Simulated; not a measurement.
# SiTlCsF6, PBE: a self-consistent calculation at fixed positions

Program: an electronic-structure code (development build), plane waves with its own PAW datasets. The cell is a crystal's, with a point defect. It was generated, and needn't be a real material.

## Input

Lengths are in Å, energies in eV and positions fractional. Keys for the starting density, mixing and convergence are left out.

```yaml
crystal:
  lattice:
    - [0.089011, 4.301169, 4.3793]
    - [4.332381, 0.071762, 4.396549]
    - [4.360442, 4.346478, 0.043702]
  atoms:
    - { symbol: Si, position: [0.998727, 0.01387, 0.011555] }
    - { symbol: Tl, position: [0.254028, 0.264772, 0.266735] }
    - { symbol: Cs, position: [0.785828, 0.745506, 0.73964] }
    - { symbol: F, position: [0.748322, 0.193073, 0.242364] }
    - { symbol: F, position: [0.163009, 0.797995, 0.255172] }
    - { symbol: F, position: [0.163394, 0.832679, 0.783932] }
    - { symbol: F, position: [0.798078, 0.207796, 0.800573] }
    - { symbol: F, position: [0.210404, 0.211253, 0.793327] }
    - { symbol: F, position: [0.770024, 0.768349, 0.269176] }
kpoints:
  mp_grid: { grid: [4, 4, 4], shift: [0.5, 0.5, 0.5] }
magnetization:
  spin_polarized: true
scf:
  occupations: { method: fermi_dirac }
hamiltonian:
  pseudopotentials: { kind: paw }
  xc: pbe
total_charge: 1
basis:
  ecutwfc: 420
```

## Result

- Free energy: -22610.4422 eV per cell, -2512.2714 eV per atom (its zero depends on the PAW datasets)
- Energy extrapolated to zero smearing: -22610.3718 eV per cell
- Valence electrons: 67
- k-points at the start of the run: 32
- Spin: collinear, with every site's spin moment under 0.01 μB

Electrons near each atom are the smooth valence density's integral over a sphere (radii in Å: Si 1.40, Tl 1.40, Cs 1.40, F 0.96). The spheres may overlap, only waves up to 11 Å⁻¹ are summed, and the values aren't ionic charges.

| Atom | Electrons |
|---|---|
| Si 1 | 5.48 |
| Tl 2 | 10.84 |
| Cs 3 | 6.70 |
| F 4 | 6.68 |
| F 5 | 6.70 |
| F 6 | 6.68 |
| F 7 | 6.69 |
| F 8 | 6.69 |
| F 9 | 6.56 |

Long-wave Fourier components of the smooth valence density, as its integral over the cell times exp(-iG·r), in electrons:

| h k l | d, Å | Re | Im |
|---|---|---|---|
| 1 1 1 | 5.065 | 14.6 | 3.34 |
| 0 0 1 | 4.998 | 5.11 | -4.65 |
| 0 1 0 | 4.953 | 12.3 | -4.42 |
| 1 0 0 | 4.927 | 14.0 | -2.27 |
| 1 1 0 | 4.366 | 0.48 | 4.15 |
| 0 1 1 | 4.300 | 1.87 | -1.27 |
| 1 0 1 | 4.287 | 1.68 | 3.16 |
| 1 2 1 | 3.085 | 3.78 | -3.97 |
| 1 1 2 | 3.078 | 1.29 | -3.37 |
| 2 1 1 | 3.068 | 2.71 | 0.91 |
| 0 1 -1 | 3.050 | 1.24 | -4.36 |
| 1 0 -1 | 3.042 | 1.13 | -3.46 |
| 1 -1 0 | 2.995 | 5.49 | -4.30 |
| 2 2 1 | 2.646 | 1.60 | -2.46 |

This state isn't known to be the ground state.
